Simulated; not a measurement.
# Mn2Cr4S8, r2SCAN: a self-consistent calculation at fixed positions

Program: an electronic-structure code (development build), plane waves with its own PAW datasets. The cell is a crystal's, with a point defect. It was generated, and needn't be a real material.

## Input

Lengths are in Å, energies in eV and positions fractional. Keys for the starting density, mixing and convergence are left out.

```yaml
crystal:
  lattice:
    - [0.005988, 4.955078, 4.932212]
    - [4.919355, 0.005716, 4.932484]
    - [4.914842, 4.950838, 0.010228]
  atoms:
    - { symbol: Mn, position: [0.009472, 0.972696, 0.014862] }
    - { symbol: Mn, position: [0.237806, 0.268912, 0.247808] }
    - { symbol: Cr, position: [0.645404, 0.602326, 0.648755] }
    - { symbol: Cr, position: [0.160146, 0.63483, 0.60932] }
    - { symbol: S, position: [0.623432, 0.659546, 0.147053] }
    - { symbol: Cr, position: [0.597201, 0.12403, 0.690488] }
    - { symbol: S, position: [0.396234, 0.378117, 0.414758] }
    - { symbol: S, position: [0.379039, 0.865675, 0.890089] }
    - { symbol: S, position: [0.338156, 0.386683, 0.875831] }
    - { symbol: S, position: [0.872568, 0.392545, 0.886015] }
    - { symbol: Cr, position: [0.870065, 0.397537, 0.379418] }
    - { symbol: S, position: [0.824297, 0.859956, 0.85976] }
    - { symbol: S, position: [0.375013, 0.847897, 0.40269] }
    - { symbol: S, position: [0.824752, 0.882906, 0.444764] }
kpoints:
  mp_grid: { grid: [3, 3, 3], shift: [0.5, 0.0, 0.0] }
magnetization:
  spin_polarized: false
scf:
  occupations: { method: fermi_dirac }
  lower_state_search: "off"
hamiltonian:
  pseudopotentials: { kind: paw }
  xc: r2scan
basis:
  ecutwfc: 500
```

## Result

- Free energy: -28580.3440 eV per cell, -2041.4531 eV per atom (its zero depends on the PAW datasets)
- Energy extrapolated to zero smearing: -28580.0557 eV per cell
- Valence electrons: 134
- k-points at the start of the run: 14
- Spin: not polarised

Electrons near each atom are the smooth valence density's integral over a sphere (radii in Å: Mn 1.40, Cr 1.40, S 1.32). The spheres may overlap, only waves up to 11 Å⁻¹ are summed, and the values aren't ionic charges.

| Atom | Electrons |
|---|---|
| Mn 1 | 14.44 |
| Mn 2 | 14.85 |
| Cr 3 | 13.51 |
| Cr 4 | 13.88 |
| S 5 | 5.66 |
| Cr 6 | 14.04 |
| S 7 | 5.44 |
| S 8 | 5.54 |
| S 9 | 5.69 |
| S 10 | 5.35 |
| Cr 11 | 13.54 |
| S 12 | 5.83 |
| S 13 | 5.61 |
| S 14 | 5.43 |

Long-wave Fourier components of the smooth valence density, as the integral over the cell of the density times exp(-iG·r), in electrons:

| h k l | d, Å | Re | Im |
|---|---|---|---|
| 1 1 1 | 5.702 | -9.98 | 7.07 |
| 0 1 0 | 5.693 | -8.38 | -1.68 |
| 1 0 0 | 5.692 | 2.97 | 2.85 |
| 0 0 1 | 5.686 | -12.8 | 8.80 |
| 1 0 1 | 4.950 | -3.37 | -18.1 |
| 1 1 0 | 4.927 | -3.40 | 0.97 |
| 0 1 1 | 4.914 | 5.88 | 1.26 |
| 2 1 1 | 3.496 | 10.6 | 7.15 |
| 0 1 -1 | 3.489 | 36.7 | -3.19 |
| 1 1 2 | 3.488 | 36.9 | -5.80 |
| 1 -1 0 | 3.487 | 7.37 | -1.37 |
| 1 2 1 | 3.483 | 22.1 | -5.04 |
| 1 0 -1 | 3.476 | 22.2 | 7.76 |
| 2 1 2 | 2.984 | 23.7 | -19.6 |

This state isn't known to be the ground state. Spin polarisation was switched off, and a magnetic state may lie much lower.
